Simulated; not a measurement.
# Ge3SiYb8, PBE: a self-consistent calculation at fixed positions

Program: an electronic-structure code (development build), plane waves with its own PAW datasets. The cell is a crystal's, with a point defect. It was generated, and needn't be a real material.

## Input

Lengths are in Å, energies in eV and positions fractional. Keys for the starting density, mixing and convergence are left out.

```yaml
crystal:
  lattice:
    - [7.47023, 0.136679, -0.394491]
    - [0.087097, 4.913979, -0.052607]
    - [-0.470345, -0.098428, 8.834532]
  atoms:
    - { symbol: Ge, position: [0.268556, 0.2491, 0.373347] }
    - { symbol: Si, position: [0.278347, 0.751347, 0.897911] }
    - { symbol: Ge, position: [0.772676, 0.257999, 0.101791] }
    - { symbol: Ge, position: [0.762728, 0.732344, 0.617064] }
    - { symbol: Yb, position: [0.02576, 0.276809, 0.654975] }
    - { symbol: Yb, position: [0.487235, 0.762345, 0.186893] }
    - { symbol: Yb, position: [0.540117, 0.223627, 0.830101] }
    - { symbol: Yb, position: [0.998784, 0.773672, 0.324464] }
    - { symbol: Yb, position: [0.133967, 0.271491, 0.091062] }
    - { symbol: Yb, position: [0.342077, 0.762192, 0.575416] }
    - { symbol: Yb, position: [0.665268, 0.21413, 0.427304] }
    - { symbol: Yb, position: [0.854218, 0.75352, 0.912672] }
kpoints:
  mp_grid: { grid: [3, 4, 2], shift: [0.5, 0.0, 0.5] }
magnetization:
  spin_polarized: false
scf:
  occupations: { method: fermi_dirac }
  lower_state_search: "off"
hamiltonian:
  pseudopotentials: { kind: paw }
  xc: pbe
basis:
  ecutwfc: 420
```

## Result

- Free energy: -123886.2313 eV per cell, -10323.8526 eV per atom (its zero depends on the PAW datasets)
- Energy extrapolated to zero smearing: -123885.9339 eV per cell
- Valence electrons: 238
- k-points at the start of the run: 12
- Spin: not polarised

Electrons near each atom are the smooth valence density's integral over a sphere (radii in Å: Ge 1.40, Si 1.40, Yb 1.40). The spheres may overlap, only waves up to 11 Å⁻¹ are summed, and the values aren't ionic charges.

| Atom | Electrons |
|---|---|
| Ge 1 | 13.06 |
| Si 2 | 3.14 |
| Ge 3 | 13.03 |
| Ge 4 | 13.03 |
| Yb 5 | 22.01 |
| Yb 6 | 21.99 |
| Yb 7 | 22.02 |
| Yb 8 | 22.03 |
| Yb 9 | 22.18 |
| Yb 10 | 22.09 |
| Yb 11 | 22.10 |
| Yb 12 | 22.14 |

Long-wave Fourier components of the smooth valence density, as its integral over the cell times exp(-iG·r), in electrons:

| h k l | d, Å | Re | Im |
|---|---|---|---|
| 0 0 1 | 8.796 | -11.1 | -9.08 |
| 1 0 0 | 7.435 | 6.18 | 11.6 |
| 1 0 -1 | 5.998 | 17.4 | 12.6 |
| 1 0 1 | 5.405 | -7.70 | 9.94 |
| 0 1 0 | 4.911 | 6.51 | -8.58 |
| 0 0 2 | 4.398 | 2.39 | -9.51 |
| 0 1 -1 | 4.323 | -9.55 | -3.39 |
| 0 1 1 | 4.254 | 1.63 | -11.4 |
| 1 1 0 | 4.164 | -12.9 | 1.86 |
| 1 -1 0 | 4.035 | -6.03 | 6.12 |
| 1 0 -2 | 3.973 | 28.8 | 14.0 |
| 1 1 -1 | 3.878 | -18.2 | 9.88 |
| 1 -1 -1 | 3.726 | 13.3 | -0.05 |
| 2 0 0 | 3.718 | 13.3 | -3.22 |

This state isn't known to be the ground state.
